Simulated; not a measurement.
# Ce4Ni4Sn4, a composed functional: a self-consistent calculation at fixed positions

Program: an electronic-structure code (development build), plane waves with its own PAW datasets. The cell is a known structure type with other elements put in, at an estimated volume. It was generated, and needn't be a real material.

## Input

Lengths are in Å, energies in eV and positions fractional. Keys for the starting density, mixing and convergence are left out.

```yaml
crystal:
  lattice:
    - [7.370194, 0.0, 0.0]
    - [0.0, 4.401008, 0.0]
    - [0.0, 0.0, 8.428411]
  atoms:
    - { symbol: Ce, position: [0.01789, 0.25, 0.67656] }
    - { symbol: Ce, position: [0.48211, 0.75, 0.17656] }
    - { symbol: Ce, position: [0.51789, 0.25, 0.82344] }
    - { symbol: Ce, position: [0.98211, 0.75, 0.32344] }
    - { symbol: Ni, position: [0.15738, 0.25, 0.06922] }
    - { symbol: Ni, position: [0.34262, 0.75, 0.56922] }
    - { symbol: Ni, position: [0.65738, 0.25, 0.43078] }
    - { symbol: Ni, position: [0.84262, 0.75, 0.93078] }
    - { symbol: Sn, position: [0.27997, 0.25, 0.38311] }
    - { symbol: Sn, position: [0.22003, 0.75, 0.88311] }
    - { symbol: Sn, position: [0.77997, 0.25, 0.11689] }
    - { symbol: Sn, position: [0.72003, 0.75, 0.61689] }
kpoints:
  mp_grid: { grid: [3, 4, 2], shift: [0.5, 0.0, 0.0] }
magnetization:
  spin_polarized: false
scf:
  occupations: { method: fermi_dirac }
  lower_state_search: "off"
hamiltonian:
  pseudopotentials: { kind: paw }
  xc:
    exchange: { pbe: { weight: 1.0, kappa: 0.793, mu: 0.2624 } }
    correlation: pbe
basis:
  ecutwfc: 420
```

## Result

- Free energy: -74142.4761 eV per cell, -6178.5397 eV per atom (its zero depends on the PAW datasets)
- Energy extrapolated to zero smearing: -74142.0557 eV per cell
- Valence electrons: 176
- k-points at the start of the run: 12
- Spin: not polarised

Electrons near each atom are the smooth valence density's integral over a sphere (radii in Å: Ce 1.40, Ni 1.38, Sn 1.40). The spheres may overlap, only waves up to 11 Å⁻¹ are summed, and the values aren't ionic charges.

| Atom | Electrons |
|---|---|
| Ce 1 | 9.32 |
| Ce 2 | 9.32 |
| Ce 3 | 9.32 |
| Ce 4 | 9.32 |
| Ni 5 | 17.38 |
| Ni 6 | 17.38 |
| Ni 7 | 17.38 |
| Ni 8 | 17.38 |
| Sn 9 | 12.44 |
| Sn 10 | 12.44 |
| Sn 11 | 12.44 |
| Sn 12 | 12.44 |

Long-wave Fourier components of the smooth valence density, as its integral over the cell times exp(-iG·r), in electrons:

| h k l | d, Å | Re | Im |
|---|---|---|---|
| 1 0 1 | 5.548 | 23.8 | 0.00 |
| 1 0 -1 | 5.548 | 23.8 | 0.00 |
| 0 0 2 | 4.214 | 27.1 | 0.00 |
| 0 1 1 | 3.901 | -28.9 | 0.00 |
| 0 1 -1 | 3.901 | 28.9 | 0.00 |
| 2 0 0 | 3.685 | -35.3 | 0.00 |
| 1 0 2 | 3.658 | -2.69 | 0.00 |
| 1 0 -2 | 3.658 | 2.69 | 0.00 |
| 1 1 1 | 3.448 | -16.2 | 0.00 |
| 1 1 -1 | 3.448 | -16.2 | 0.00 |
| 1 -1 1 | 3.448 | 16.2 | 0.00 |
| 1 -1 -1 | 3.448 | 16.2 | 0.00 |
| 2 0 1 | 3.377 | -8.97 | 0.00 |
| 2 0 -1 | 3.377 | 8.97 | 0.00 |

This state isn't known to be the ground state.
